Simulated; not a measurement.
# Rb2NaCrF6, a composed functional: a self-consistent calculation at fixed positions

Program: an electronic-structure code (development build), plane waves with its own PAW datasets. The cell is a slab in vacuum. It was generated, and needn't be a real material.

## Input

Lengths are in Å, energies in eV and positions fractional. Keys for the starting density, mixing and convergence are left out.

```yaml
crystal:
  lattice:
    - [10.313514, 0.0, 0.0]
    - [-1.39029, 5.760055, 0.0]
    - [0.0, 0.0, 14.984255]
  atoms:
    - { symbol: Rb, position: [0.584886, 0.082752, 0.119234] }
    - { symbol: Rb, position: [0.833737, 0.7665, 0.02534] }
    - { symbol: Na, position: [0.914597, 0.225133, 0.159189] }
    - { symbol: Cr, position: [0.172512, 0.869583, 0.064466] }
    - { symbol: F, position: [0.292911, 0.701463, 0.03573] }
    - { symbol: F, position: [0.307885, 0.205825, 0.026836] }
    - { symbol: F, position: [0.088736, 0.085798, 0.122216] }
    - { symbol: F, position: [0.053973, 0.615764, 0.125021] }
    - { symbol: F, position: [0.803835, 0.21236, 0.011738] }
    - { symbol: F, position: [0.55082, 0.596914, 0.114983] }
kpoints:
  mp_grid: { grid: [2, 3, 1], shift: [0.0, 0.0, 0.0] }
magnetization:
  spin_polarized: false
scf:
  occupations: { method: fermi_dirac }
  lower_state_search: "off"
hamiltonian:
  pseudopotentials: { kind: paw }
  xc: { exchange: { rpw86: 0.78, rpbe: 0.22 }, correlation: pbe }
basis:
  ecutwfc: 420
```

## Result

- Free energy: -16373.9461 eV per cell, -1637.3946 eV per atom (its zero depends on the PAW datasets)
- Energy extrapolated to zero smearing: -16373.7625 eV per cell
- Valence electrons: 83
- k-points at the start of the run: 4
- Spin: not polarised

Electrons near each atom are the smooth valence density's integral over a sphere (radii in Å: Rb 1.40, Na 1.40, Cr 1.40, F 0.96). The spheres may overlap, only waves up to 11 Å⁻¹ are summed, and the values aren't ionic charges.

| Atom | Electrons |
|---|---|
| Rb 1 | 7.43 |
| Rb 2 | 7.44 |
| Na 3 | 8.19 |
| Cr 4 | 13.54 |
| F 5 | 6.61 |
| F 6 | 6.55 |
| F 7 | 6.67 |
| F 8 | 6.66 |
| F 9 | 6.64 |
| F 10 | 6.60 |

Long-wave Fourier components of the smooth valence density, as the integral over the cell of the density times exp(-iG·r), in electrons:

| h k l | d, Å | Re | Im |
|---|---|---|---|
| 0 0 1 | 14.984 | 68.1 | -37.5 |
| 1 0 0 | 10.026 | 14.1 | -6.78 |
| 1 0 1 | 8.332 | 8.12 | -15.4 |
| 1 0 -1 | 8.332 | 12.2 | 0.45 |
| 0 0 2 | 7.492 | 33.9 | -53.6 |
| 1 0 2 | 6.002 | -4.27 | -17.8 |
| 1 0 -2 | 6.002 | 7.91 | 1.62 |
| 0 1 0 | 5.760 | 12.4 | 2.49 |
| 1 -1 0 | 5.593 | -6.10 | -3.99 |
| 0 1 1 | 5.377 | 9.75 | -0.31 |
| 0 1 -1 | 5.377 | 11.7 | 9.37 |
| 1 -1 1 | 5.240 | -3.29 | -2.47 |
| 1 -1 -1 | 5.240 | -5.51 | -9.42 |
| 2 0 0 | 5.013 | -5.14 | -5.02 |

This state isn't known to be the ground state. Spin polarisation was switched off, and a magnetic state may lie much lower.
